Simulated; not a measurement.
# Ni2Al2O6, PBE +U: a self-consistent calculation at fixed positions

Program: an electronic-structure code (development build), plane waves with its own PAW datasets. The cell is a known structure type with other elements put in, then strained and with its atoms displaced. It was generated, and needn't be a real material.

## Input

Lengths are in Å, energies in eV and positions fractional. Keys for the starting density, mixing and convergence are left out.

```yaml
crystal:
  lattice:
    - [-0.082448, -2.710053, 4.171223]
    - [2.431028, -1.618876, -4.279388]
    - [2.908161, 1.592211, 4.154039]
  atoms:
    - { symbol: Ni, position: [0.650111, 0.358393, 0.08377], spin: 2.0 }
    - { symbol: Ni, position: [0.34251, 0.613987, 0.916394], spin: 2.0 }
    - { symbol: Al, position: [0.84124, 0.136961, 0.43473] }
    - { symbol: Al, position: [0.159835, 0.80948, 0.508799] }
    - { symbol: O, position: [0.058748, 0.53998, 0.725641] }
    - { symbol: O, position: [0.438378, 0.214416, 0.760568] }
    - { symbol: O, position: [0.77729, 0.986485, 0.732427] }
    - { symbol: O, position: [0.964412, 0.472409, 0.252623] }
    - { symbol: O, position: [0.549485, 0.775923, 0.269541] }
    - { symbol: O, position: [0.220329, 0.034032, 0.250723] }
kpoints:
  mp_grid: { grid: [5, 4, 4], shift: [0.5, 0.0, 0.0] }
magnetization:
  spin_polarized: true
scf:
  occupations: { method: fermi_dirac }
hamiltonian:
  pseudopotentials: { kind: paw }
  xc: pbe
  hubbard:
    projectors: all-electron-ortho-atomic
    sites: [{ species: Ni, l: d, u_eff: 4.63 }]
    double_counting: amf
basis:
  ecutwfc: 420
```

## Result

- Free energy: -16162.9347 eV per cell, -1616.2935 eV per atom (its zero depends on the PAW datasets)
- Energy extrapolated to zero smearing: -16162.8781 eV per cell
- Valence electrons: 78
- k-points at the start of the run: 42
- Spin: collinear
- Total spin moment of the cell: about 2.0 μB

Electrons near each atom are the smooth valence density's integral over a sphere (radii in Å: Ni 1.38, Al 1.40, O 0.95). The spheres may overlap, only waves up to 11 Å⁻¹ are summed, and the values aren't ionic charges. The spin moments are the program's own, from other spheres that don't overlap.

| Atom | Electrons | Spin moment, μB |
|---|---|---|
| Ni 1 | 17.80 | 1.13 |
| Ni 2 | 17.71 | 1.27 |
| Al 3 | 3.66 | 0.00 |
| Al 4 | 3.89 | 0.00 |
| O 5 | 5.73 | -0.08 |
| O 6 | 5.67 | -0.13 |
| O 7 | 5.65 | -0.19 |
| O 8 | 5.85 | -0.01 |
| O 9 | 5.84 | -0.02 |
| O 10 | 5.71 | -0.10 |

Long-wave Fourier components of the smooth valence density, as its integral over the cell times exp(-iG·r), in electrons:

| h k l | d, Å | Re | Im |
|---|---|---|---|
| 0 0 1 | 4.432 | 22.3 | -0.52 |
| 1 -1 1 | 4.201 | -18.3 | -0.89 |
| 0 1 0 | 4.184 | -17.6 | -1.77 |
| 1 0 0 | 4.016 | -13.9 | -1.52 |
| 1 -1 0 | 3.701 | -11.7 | 1.13 |
| 0 1 -1 | 3.648 | -13.4 | -2.20 |
| 1 0 1 | 3.569 | -6.80 | -0.91 |
| 0 1 1 | 2.664 | -19.0 | -2.76 |
| 1 -1 2 | 2.653 | -19.4 | 2.38 |
| 1 0 -1 | 2.606 | -20.4 | -0.79 |
| 1 -2 1 | 2.590 | 16.0 | -5.47 |
| 2 -1 1 | 2.483 | 12.0 | -0.98 |
| 1 1 0 | 2.460 | 13.4 | 3.08 |
| 1 -1 -1 | 2.287 | 8.21 | -1.28 |

This state isn't known to be the ground state.
